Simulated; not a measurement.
# LuB2, a composed functional: a self-consistent calculation at fixed positions

Program: an electronic-structure code (development build), plane waves with its own PAW datasets. The cell is a known structure type with other elements put in, then strained and with its atoms displaced. It was generated, and needn't be a real material.

## Input

Lengths are in Å, energies in eV and positions fractional. Keys for the starting density, mixing and convergence are left out.

```yaml
crystal:
  lattice:
    - [1.83569, 2.952508, 0.09393]
    - [-1.625716, 2.831279, -0.029493]
    - [0.13154, 0.03965, 3.61987]
  atoms:
    - { symbol: Lu, position: [0.024917, 0.003839, 0.934952] }
    - { symbol: B, position: [0.332426, 0.369008, 0.478251] }
    - { symbol: B, position: [0.715424, 0.641844, 0.421577] }
kpoints:
  mp_grid: { grid: [4, 4, 3], shift: [0, 0, 0] }
magnetization:
  spin_polarized: false
scf:
  occupations: { method: fermi_dirac }
hamiltonian:
  pseudopotentials: { kind: paw }
  xc:
    exchange: pbe
    correlation: pbe
    exx: { coeff: 0.24, omega: 0.22 }
basis:
  ecutwfc: 420
```

## Result

The hybrid ran on the mesh above. Its free energy and density were then corrected to a 6×6×5 mesh, by adding the change that a PBE run showed between the two meshes.

- Free energy: -15045.4949 eV per cell, -5015.1650 eV per atom (its zero depends on the PAW datasets)
- Valence electrons: 31
- k-points at the start of the run: 26
- Spin: not polarised

Electrons near each atom are the smooth valence density's integral over a sphere (radii in Å: Lu 1.40, B 1.15). The spheres may overlap, only waves up to 11 Å⁻¹ are summed, and the values aren't ionic charges.

| Atom | Electrons |
|---|---|
| Lu 1 | 23.13 |
| B 2 | 2.87 |
| B 3 | 2.85 |

Long-wave Fourier components of the smooth valence density, as the integral over the cell of the density times exp(-iG·r), in electrons:

| h k l | d, Å | Re | Im |
|---|---|---|---|
| 0 0 1 | 3.612 | 14.1 | 6.49 |
| 1 0 0 | 3.056 | 16.1 | -2.56 |
| 1 1 0 | 2.886 | 15.3 | -2.79 |
| 0 1 0 | 2.873 | 15.0 | -0.34 |
| 1 0 1 | 2.421 | 15.4 | 3.88 |
| 0 1 -1 | 2.305 | 13.7 | -6.27 |
| 1 1 1 | 2.275 | 14.2 | 3.24 |
| 1 0 -1 | 2.254 | 12.0 | -7.60 |
| 1 1 -1 | 2.235 | 12.4 | -8.17 |
| 0 1 1 | 2.196 | 13.8 | 5.43 |
| 0 0 2 | 1.806 | 7.98 | 8.38 |
| 2 1 0 | 1.733 | 10.3 | -3.62 |
| 1 -1 0 | 1.724 | 10.8 | -1.42 |
| 1 2 0 | 1.632 | 9.73 | -2.03 |

This state isn't known to be the ground state.
